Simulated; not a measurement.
# Ge2Rh2Se2, r2SCAN: a self-consistent calculation at fixed positions

Program: an electronic-structure code (development build), plane waves with its own PAW datasets. The cell is a known structure type with other elements put in, at an estimated volume. It was generated, and needn't be a real material.

## Input

Lengths are in Å, energies in eV and positions fractional. Keys for the starting density, mixing and convergence are left out.

```yaml
crystal:
  lattice:
    - [0.0, 3.685642, 0.0]
    - [3.685642, 0.0, 0.0]
    - [1.842821, 1.842821, -8.014268]
  atoms:
    - { symbol: Ge, position: [0.5, 0.0, 0.0] }
    - { symbol: Ge, position: [0.0, 0.5, 0.0] }
    - { symbol: Rh, position: [0.1394, 0.1394, 0.7212] }
    - { symbol: Rh, position: [0.8606, 0.8606, 0.2788] }
    - { symbol: Se, position: [0.3113, 0.3113, 0.3774] }
    - { symbol: Se, position: [0.6887, 0.6887, 0.6226] }
kpoints:
  mp_grid: { grid: [5, 5, 3], shift: [0.5, 0.5, 0.0] }
magnetization:
  spin_polarized: false
scf:
  occupations: { method: fermi_dirac }
  lower_state_search: "off"
hamiltonian:
  pseudopotentials: { kind: paw }
  xc: r2scan
basis:
  ecutwfc: 500
```

## Result

- Free energy: -32392.0247 eV per cell, -5398.6708 eV per atom (its zero depends on the PAW datasets)
- Energy extrapolated to zero smearing: -32391.9595 eV per cell
- Valence electrons: 94
- k-points at the start of the run: 24
- Spin: not polarised

Electrons near each atom are the smooth valence density's integral over a sphere (radii in Å: Ge 1.40, Rh 1.40, Se 1.40). The spheres may overlap, only waves up to 11 Å⁻¹ are summed, and the values aren't ionic charges.

| Atom | Electrons |
|---|---|
| Ge 1 | 12.99 |
| Ge 2 | 12.99 |
| Rh 3 | 16.03 |
| Rh 4 | 16.03 |
| Se 5 | 14.93 |
| Se 6 | 14.93 |

Long-wave Fourier components of the smooth valence density, as its integral over the cell times exp(-iG·r), in electrons:

| h k l | d, Å | Re | Im |
|---|---|---|---|
| 0 0 1 | 8.014 | -1.03 | 0.00 |
| 0 0 2 | 4.007 | -1.37 | 0.00 |
| 0 1 0 | 3.592 | 6.61 | 0.00 |
| 0 1 1 | 3.592 | 6.61 | 0.00 |
| 1 0 0 | 3.592 | 6.61 | 0.00 |
| 1 0 1 | 3.592 | 6.61 | 0.00 |
| 0 1 2 | 3.034 | 1.15 | 0.00 |
| 0 1 -1 | 3.034 | 1.15 | 0.00 |
| 1 0 2 | 3.034 | 1.15 | 0.00 |
| 1 0 -1 | 3.034 | 1.15 | 0.00 |
| 0 0 3 | 2.671 | 41.4 | 0.00 |
| 1 1 1 | 2.606 | 20.7 | 0.00 |
| 1 -1 0 | 2.606 | 20.7 | 0.00 |
| 1 1 0 | 2.478 | -33.8 | 0.00 |

This state isn't known to be the ground state.
